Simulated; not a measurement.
# Au3Tl3Y3, r2SCAN: a self-consistent calculation at fixed positions

Program: an electronic-structure code (development build), plane waves with its own PAW datasets. The cell is a known structure type with other elements put in, then strained and with its atoms displaced. It was generated, and needn't be a real material.

## Input

Lengths are in Å, energies in eV and positions fractional. Keys for the starting density, mixing and convergence are left out.

```yaml
crystal:
  lattice:
    - [3.863148, 6.67911, 0.015792]
    - [-3.866477, 6.681032, 0.010316]
    - [0.002651, 0.007298, 3.732912]
  atoms:
    - { symbol: Au, position: [0.997921, 0.004173, 0.468912] }
    - { symbol: Tl, position: [0.249328, 0.751194, 0.006999] }
    - { symbol: Tl, position: [0.754226, 0.996853, 0.994885] }
    - { symbol: Tl, position: [0.019411, 0.228826, 0.999435] }
    - { symbol: Au, position: [0.332527, 0.32625, 0.009015] }
    - { symbol: Au, position: [0.663226, 0.678379, 0.016178] }
    - { symbol: "Y", position: [0.576417, 0.412638, 0.497333] }
    - { symbol: "Y", position: [0.412943, 0.008309, 0.480312] }
    - { symbol: "Y", position: [0.010129, 0.564126, 0.549618] }
kpoints:
  mp_grid: { grid: [3, 3, 5], shift: [0.0, 0.0, 0.5] }
magnetization:
  spin_polarized: false
scf:
  occupations: { method: fermi_dirac }
  lower_state_search: "off"
hamiltonian:
  pseudopotentials: { kind: paw }
  xc: r2scan
basis:
  ecutwfc: 500
```

## Result

- Free energy: -85449.8885 eV per cell, -9494.4321 eV per atom (its zero depends on the PAW datasets)
- Energy extrapolated to zero smearing: -85449.8430 eV per cell
- Valence electrons: 129
- k-points at the start of the run: 23
- Spin: not polarised

Electrons near each atom are the smooth valence density's integral over a sphere (radii in Å: Au 1.40, Tl 1.40, Y 1.40). The spheres may overlap, only waves up to 11 Å⁻¹ are summed, and the values aren't ionic charges.

| Atom | Electrons |
|---|---|
| Au 1 | 18.27 |
| Tl 2 | 11.56 |
| Tl 3 | 11.57 |
| Tl 4 | 11.63 |
| Au 5 | 18.12 |
| Au 6 | 18.01 |
| Y 7 | 8.84 |
| Y 8 | 8.91 |
| Y 9 | 8.88 |

Long-wave Fourier components of the smooth valence density, as its integral over the cell times exp(-iG·r), in electrons:

| h k l | d, Å | Re | Im |
|---|---|---|---|
| 0 1 0 | 6.692 | 7.48 | -1.56 |
| 1 0 0 | 6.689 | 4.42 | -2.49 |
| 1 1 0 | 6.680 | 2.81 | 0.15 |
| 1 -1 0 | 3.865 | 27.7 | 6.67 |
| 1 2 0 | 3.860 | 26.3 | 3.36 |
| 2 1 0 | 3.858 | 24.1 | -4.93 |
| 0 0 1 | 3.733 | 20.2 | -3.84 |
| 0 2 0 | 3.346 | 2.45 | -1.47 |
| 2 0 0 | 3.345 | 4.16 | -1.81 |
| 2 2 0 | 3.340 | 6.98 | 0.58 |
| 1 0 1 | 3.264 | -13.1 | 0.47 |
| 1 1 1 | 3.264 | -16.0 | -2.73 |
| 0 1 1 | 3.261 | -10.7 | -1.75 |
| 0 1 -1 | 3.259 | -10.8 | 5.40 |

This state isn't known to be the ground state.
